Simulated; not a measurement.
# Te2Sn2La2, r2SCAN0: a self-consistent calculation at fixed positions

Program: an electronic-structure code (development build), plane waves with its own PAW datasets. The cell is a known structure type with other elements put in, then strained and with its atoms displaced. It was generated, and needn't be a real material.

## Input

Lengths are in Å, energies in eV and positions fractional. Keys for the starting density, mixing and convergence are left out.

```yaml
crystal:
  lattice:
    - [4.371777, -0.061515, 0.029227]
    - [-0.061515, 4.309876, -0.003349]
    - [0.062653, -0.007179, 9.618948]
  atoms:
    - { symbol: Te, position: [0.956396, 0.477578, 0.643057] }
    - { symbol: Te, position: [0.513476, 0.992604, 0.371726] }
    - { symbol: Sn, position: [0.020099, 0.972245, 0.982802] }
    - { symbol: Sn, position: [0.518843, 0.509861, 0.010988] }
    - { symbol: La, position: [0.103806, 0.488346, 0.281285] }
    - { symbol: La, position: [0.447322, 0.955737, 0.727446] }
kpoints:
  mp_grid: { grid: [3, 3, 1], shift: [0, 0, 0] }
magnetization:
  spin_polarized: false
scf:
  occupations: { method: fermi_dirac, width: 0.0392 }
hamiltonian:
  pseudopotentials: { kind: paw }
  xc: r2scan0
basis:
  ecutwfc: 500
```

## Result

The hybrid ran on the mesh above. Its free energy and density were then corrected to a 4×4×2 mesh, by adding the change that an r2SCAN run showed between the two meshes.

- Free energy: -38602.6715 eV per cell, -6433.7786 eV per atom (its zero depends on the PAW datasets)
- Valence electrons: 82
- k-points at the start of the run: 5
- Spin: not polarised

Electrons near each atom are the smooth valence density's integral over a sphere (radii in Å: Te 1.40, Sn 1.40, La 1.40). The spheres may overlap, only waves up to 11 Å⁻¹ are summed, and the values aren't ionic charges.

| Atom | Electrons |
|---|---|
| Te 1 | 14.27 |
| Te 2 | 14.30 |
| Sn 3 | 12.27 |
| Sn 4 | 12.27 |
| La 5 | 8.18 |
| La 6 | 8.17 |

Long-wave Fourier components of the smooth valence density, as its integral over the cell times exp(-iG·r), in electrons:

| h k l | d, Å | Re | Im |
|---|---|---|---|
| 0 0 1 | 9.618 | 3.06 | 1.53 |
| 0 0 2 | 4.809 | 5.04 | 1.88 |
| 1 0 0 | 4.370 | -1.43 | -1.79 |
| 0 1 0 | 4.309 | -0.24 | 2.63 |
| 1 0 1 | 3.999 | -2.29 | 7.19 |
| 1 0 -1 | 3.959 | 4.00 | -10.8 |
| 0 1 -1 | 3.934 | -0.21 | 7.25 |
| 0 1 1 | 3.930 | -1.18 | -1.56 |
| 1 0 2 | 3.256 | 1.78 | -10.7 |
| 1 0 -2 | 3.213 | -3.94 | 16.9 |
| 0 1 -2 | 3.211 | 3.20 | -18.4 |
| 0 1 2 | 3.207 | -0.07 | 21.2 |
| 0 0 3 | 3.206 | 37.0 | -1.70 |
| 1 -1 0 | 3.113 | -10.1 | -0.46 |

This state isn't known to be the ground state.
